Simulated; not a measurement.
# Cs4Sn2As4, a composed functional: a self-consistent calculation at fixed positions

Program: an electronic-structure code (development build), plane waves with its own PAW datasets. The cell is strained, with displaced atoms. It was generated, and needn't be a real material.

## Input

Lengths are in Å, energies in eV and positions fractional. Keys for the starting density, mixing and convergence are left out.

```yaml
crystal:
  lattice:
    - [0.106754, 0.059074, 7.165476]
    - [7.673029, -3.962815, 3.662407]
    - [7.400842, 3.649255, -3.437368]
  atoms:
    - { symbol: Cs, position: [0.349148, 0.004704, 0.687301] }
    - { symbol: Cs, position: [0.608522, 0.994123, 0.30888] }
    - { symbol: Cs, position: [0.184033, 0.670006, 0.010021] }
    - { symbol: Cs, position: [0.877686, 0.28364, 0.010999] }
    - { symbol: Sn, position: [0.241424, 0.502455, 0.495637] }
    - { symbol: Sn, position: [0.770685, 0.470759, 0.488105] }
    - { symbol: As, position: [0.348714, 0.773318, 0.429035] }
    - { symbol: As, position: [0.657032, 0.218356, 0.572031] }
    - { symbol: As, position: [0.176369, 0.387181, 0.788576] }
    - { symbol: As, position: [0.815397, 0.597769, 0.190692] }
kpoints:
  mp_grid: { grid: [4, 3, 3], shift: [0.0, 0.0, 0.0] }
magnetization:
  spin_polarized: false
scf:
  occupations: { method: fermi_dirac }
  lower_state_search: "off"
hamiltonian:
  pseudopotentials: { kind: paw }
  xc: { exchange: { slater: 0.18, rpw86: 0.82 }, correlation: lyp }
basis:
  ecutwfc: 420
```

## Result

- Free energy: -54178.4233 eV per cell, -5417.8423 eV per atom (its zero depends on the PAW datasets)
- Energy extrapolated to zero smearing: -54178.4122 eV per cell
- Valence electrons: 124
- k-points at the start of the run: 19
- Spin: not polarised

Electrons near each atom are the smooth valence density's integral over a sphere (radii in Å: Cs 1.40, Sn 1.40, As 1.40). The spheres may overlap, only waves up to 11 Å⁻¹ are summed, and the values aren't ionic charges.

| Atom | Electrons |
|---|---|
| Cs 1 | 6.66 |
| Cs 2 | 6.66 |
| Cs 3 | 6.65 |
| Cs 4 | 6.65 |
| Sn 5 | 12.21 |
| Sn 6 | 12.23 |
| As 7 | 13.90 |
| As 8 | 13.97 |
| As 9 | 13.98 |
| As 10 | 13.98 |

Long-wave Fourier components of the smooth valence density, as its integral over the cell times exp(-iG·r), in electrons:

| h k l | d, Å | Re | Im |
|---|---|---|---|
| 0 1 1 | 7.529 | 32.1 | 4.11 |
| 0 1 0 | 6.952 | -32.4 | -3.61 |
| 0 0 1 | 6.716 | -32.3 | -1.59 |
| 1 1 0 | 6.545 | -6.44 | -3.35 |
| 1 0 -1 | 6.393 | 2.94 | -0.96 |
| 1 0 0 | 5.280 | -3.14 | -1.94 |
| 1 1 -1 | 5.188 | -2.06 | -0.51 |
| 1 2 0 | 4.377 | 24.7 | 1.33 |
| 1 -1 -1 | 4.338 | 30.5 | -1.40 |
| 1 1 1 | 4.309 | -26.2 | -1.86 |
| 0 2 1 | 4.284 | -26.0 | -8.20 |
| 1 0 -2 | 4.174 | -27.1 | 2.82 |
| 1 2 1 | 4.170 | -6.83 | 1.72 |
| 0 1 2 | 4.119 | -22.2 | -0.02 |

This state isn't known to be the ground state.
